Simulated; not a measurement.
# O8Y2Nb2, a composed functional: a self-consistent calculation at fixed positions

Program: an electronic-structure code (development build), plane waves with its own PAW datasets. The cell matches entry 1530910 of the Crystallography Open Database, at 0.999 times its volume per atom.

## Input

Lengths are in Å, energies in eV and positions fractional. Keys for the starting density, mixing and convergence are left out.

```yaml
crystal:
  lattice:
    - [3.516688, 5.469682, 0.0]
    - [3.516688, -5.469682, 0.0]
    - [3.683053, 0.0, -3.8046]
  atoms:
    - { symbol: O, position: [0.286, 0.2024, 0.6626] }
    - { symbol: O, position: [0.7976, 0.714, 0.8374] }
    - { symbol: O, position: [0.714, 0.7976, 0.3374] }
    - { symbol: O, position: [0.2024, 0.286, 0.1626] }
    - { symbol: "Y", position: [0.6212, 0.3788, 0.75] }
    - { symbol: "Y", position: [0.3788, 0.6212, 0.25] }
    - { symbol: Nb, position: [0.1445, 0.8555, 0.75] }
    - { symbol: Nb, position: [0.8555, 0.1445, 0.25] }
    - { symbol: O, position: [0.5738, 0.01, 0.7032] }
    - { symbol: O, position: [0.99, 0.4262, 0.7968] }
    - { symbol: O, position: [0.4262, 0.99, 0.2968] }
    - { symbol: O, position: [0.01, 0.5738, 0.2032] }
kpoints:
  mp_grid: { grid: [4, 4, 5], shift: [0.5, 0.5, 0.5] }
magnetization:
  spin_polarized: false
scf:
  occupations: { method: cold, width: 0.0683 }
  lower_state_search: "off"
hamiltonian:
  pseudopotentials: { kind: paw }
  xc: { exchange: r2scan, correlation: pbe }
basis:
  ecutwfc: 500
```

## Result

- Free energy: -21414.7397 eV per cell, -1784.5616 eV per atom (its zero depends on the PAW datasets)
- Energy extrapolated to zero smearing: -21414.7397 eV per cell
- Valence electrons: 96
- k-points at the start of the run: 26
- Spin: not polarised

Electrons near each atom are the smooth valence density's integral over a sphere (radii in Å: O 0.95, Y 1.40, Nb 1.40). The spheres may overlap, only waves up to 11 Å⁻¹ are summed, and the values aren't ionic charges.

| Atom | Electrons |
|---|---|
| O 1 | 5.85 |
| O 2 | 5.85 |
| O 3 | 5.85 |
| O 4 | 5.85 |
| Y 5 | 8.85 |
| Y 6 | 8.85 |
| Nb 7 | 12.38 |
| Nb 8 | 12.38 |
| O 9 | 5.84 |
| O 10 | 5.84 |
| O 11 | 5.84 |
| O 12 | 5.84 |

Long-wave Fourier components of the smooth valence density, as its integral over the cell times exp(-iG·r), in electrons:

| h k l | d, Å | Re | Im |
|---|---|---|---|
| 1 -1 0 | 5.470 | -5.35 | 0.00 |
| 0 1 1 | 4.754 | -8.09 | 0.00 |
| 1 0 1 | 4.754 | 8.09 | 0.00 |
| 0 1 0 | 4.588 | 2.40 | 0.00 |
| 1 0 0 | 4.588 | 2.40 | 0.00 |
| 1 -1 1 | 3.123 | 25.3 | 0.00 |
| 1 -1 -1 | 3.123 | -25.3 | 0.00 |
| 1 -2 -1 | 3.000 | -4.23 | 0.00 |
| 2 -1 1 | 3.000 | 4.23 | 0.00 |
| 1 -2 0 | 2.957 | -7.30 | 0.00 |
| 2 -1 0 | 2.957 | -7.30 | 0.00 |
| 0 2 1 | 2.956 | -22.4 | 0.00 |
| 2 0 1 | 2.956 | 22.4 | 0.00 |
| 2 -2 0 | 2.735 | 0.45 | 0.00 |

This state isn't known to be the ground state.
